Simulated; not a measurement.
# Pt3In3Gd3, PBE: a self-consistent calculation at fixed positions

Program: an electronic-structure code (development build), plane waves with its own PAW datasets. The cell matches entry 1523607 of the Crystallography Open Database, at 0.997 times its volume per atom.

## Input

Lengths are in Å, energies in eV and positions fractional. Keys for the starting density, mixing and convergence are left out.

```yaml
crystal:
  lattice:
    - [3.782823, 6.552041, 0.0]
    - [-3.782823, 6.552041, 0.0]
    - [0.0, 0.0, 3.913196]
  atoms:
    - { symbol: Pt, position: [0.0, 0.0, 0.5] }
    - { symbol: In, position: [0.245, 0.755, 0.0] }
    - { symbol: In, position: [0.755, 0.0, 0.0] }
    - { symbol: In, position: [0.0, 0.245, 0.0] }
    - { symbol: Gd, position: [0.585, 0.415, 0.5] }
    - { symbol: Gd, position: [0.415, 0.0, 0.5] }
    - { symbol: Gd, position: [0.0, 0.585, 0.5] }
    - { symbol: Pt, position: [0.3333, 0.3334, 0.0] }
    - { symbol: Pt, position: [0.6667, 0.6666, 0.0] }
kpoints:
  mp_grid: { grid: [3, 3, 5], shift: [0.0, 0.0, 0.5] }
magnetization:
  spin_polarized: false
scf:
  occupations: { method: fermi_dirac }
  lower_state_search: "off"
hamiltonian:
  pseudopotentials: { kind: paw }
  xc: pbe
basis:
  ecutwfc: 420
```

## Result

- Free energy: -82346.7024 eV per cell, -9149.6336 eV per atom (its zero depends on the PAW datasets)
- Energy extrapolated to zero smearing: -82345.4461 eV per cell
- Valence electrons: 147
- k-points at the start of the run: 12
- Spin: not polarised

Electrons near each atom are the smooth valence density's integral over a sphere (radii in Å: Pt 1.40, In 1.40, Gd 1.40). The spheres may overlap, only waves up to 11 Å⁻¹ are summed, and the values aren't ionic charges.

| Atom | Electrons |
|---|---|
| Pt 1 | 17.18 |
| In 2 | 11.65 |
| In 3 | 11.65 |
| In 4 | 11.65 |
| Gd 5 | 15.90 |
| Gd 6 | 15.90 |
| Gd 7 | 15.90 |
| Pt 8 | 17.03 |
| Pt 9 | 17.03 |

Long-wave Fourier components of the smooth valence density, as its integral over the cell times exp(-iG·r), in electrons:

| h k l | d, Å | Re | Im |
|---|---|---|---|
| 0 1 0 | 6.552 | 0.72 | 0.00 |
| 1 0 0 | 6.552 | 0.74 | 0.00 |
| 1 1 0 | 6.552 | 0.74 | 0.00 |
| 0 0 1 | 3.913 | 2.76 | 0.00 |
| 1 -1 0 | 3.783 | 15.1 | -6.19 |
| 1 2 0 | 3.783 | 15.1 | -6.19 |
| 2 1 0 | 3.783 | 15.1 | 6.19 |
| 0 1 1 | 3.360 | -6.94 | 0.00 |
| 0 1 -1 | 3.360 | -6.94 | 0.00 |
| 1 0 1 | 3.360 | -6.93 | 0.00 |
| 1 0 -1 | 3.360 | -6.93 | 0.00 |
| 1 1 1 | 3.360 | -6.93 | 0.00 |
| 1 1 -1 | 3.360 | -6.93 | 0.00 |
| 0 2 0 | 3.276 | 14.1 | 0.00 |

This state isn't known to be the ground state.
